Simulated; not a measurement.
# Pt6Eu2P2, PBE: a self-consistent calculation at fixed positions

Program: an electronic-structure code (development build), plane waves with its own PAW datasets. The cell is strained, with displaced atoms. It was generated, and needn't be a real material.

## Input

Lengths are in Å, energies in eV and positions fractional. Keys for the starting density, mixing and convergence are left out.

```yaml
crystal:
  lattice:
    - [5.94177, 0.053463, 0.025328]
    - [0.053463, 5.680144, -0.072982]
    - [0.023901, -0.06887, 5.239508]
  atoms:
    - { symbol: Pt, position: [0.98325, 0.514556, 0.158172] }
    - { symbol: Pt, position: [0.506715, 0.986737, 0.8509] }
    - { symbol: Pt, position: [0.245809, 0.24137, 0.499967] }
    - { symbol: Pt, position: [0.24247, 0.746267, 0.499601] }
    - { symbol: Pt, position: [0.748651, 0.738885, 0.493852] }
    - { symbol: Pt, position: [0.7514, 0.260172, 0.497365] }
    - { symbol: Eu, position: [0.991621, 0.016493, 0.994291] }
    - { symbol: Eu, position: [0.503952, 0.494902, 0.00056] }
    - { symbol: P, position: [0.999704, 0.508605, 0.713525] }
    - { symbol: P, position: [0.495623, 0.003292, 0.274746] }
kpoints:
  mp_grid: { grid: [3, 3, 4], shift: [0.5, 0.0, 0.5] }
magnetization:
  spin_polarized: true
scf:
  occupations: { method: methfessel_paxton, width: 0.1656 }
hamiltonian:
  pseudopotentials: { kind: paw }
  xc: pbe
basis:
  ecutwfc: 420
```

## Result

- Free energy: -94190.8330 eV per cell, -9419.0833 eV per atom (its zero depends on the PAW datasets)
- Energy extrapolated to zero smearing: -94190.8461 eV per cell
- Valence electrons: 152
- k-points at the start of the run: 18
- Spin: collinear
- Total spin moment of the cell: about 13.1 μB

Electrons near each atom are the smooth valence density's integral over a sphere (radii in Å: Pt 1.40, Eu 1.40, P 1.39). The spheres may overlap, only waves up to 11 Å⁻¹ are summed, and the values aren't ionic charges. The spin moments are the program's own, from other spheres that don't overlap.

| Atom | Electrons | Spin moment, μB |
|---|---|---|
| Pt 1 | 17.30 | -0.07 |
| Pt 2 | 17.27 | -0.06 |
| Pt 3 | 17.19 | -0.04 |
| Pt 4 | 17.17 | -0.04 |
| Pt 5 | 17.26 | -0.05 |
| Pt 6 | 17.17 | -0.04 |
| Eu 7 | 14.82 | 6.57 |
| Eu 8 | 14.83 | 6.56 |
| P 9 | 5.50 | -0.03 |
| P 10 | 5.40 | -0.03 |

Long-wave Fourier components of the smooth valence density, as its integral over the cell times exp(-iG·r), in electrons:

| h k l | d, Å | Re | Im |
|---|---|---|---|
| 1 0 0 | 5.941 | 1.07 | 3.35 |
| 0 1 0 | 5.678 | -1.65 | 0.93 |
| 0 0 1 | 5.238 | -17.1 | -0.97 |
| 1 1 0 | 4.143 | -8.59 | -3.35 |
| 1 -1 0 | 4.067 | -8.28 | -2.33 |
| 1 0 1 | 3.947 | -0.55 | -13.9 |
| 1 0 -1 | 3.911 | -3.17 | 18.0 |
| 0 1 -1 | 3.901 | 1.84 | -17.2 |
| 0 1 1 | 3.801 | 2.36 | 16.4 |
| 1 1 -1 | 3.270 | 7.90 | 0.01 |
| 1 -1 1 | 3.252 | 4.87 | 3.04 |
| 1 1 1 | 3.230 | 7.99 | 1.99 |
| 1 -1 -1 | 3.174 | 11.0 | 2.22 |
| 2 0 0 | 2.970 | 0.85 | 0.40 |

This state isn't known to be the ground state.
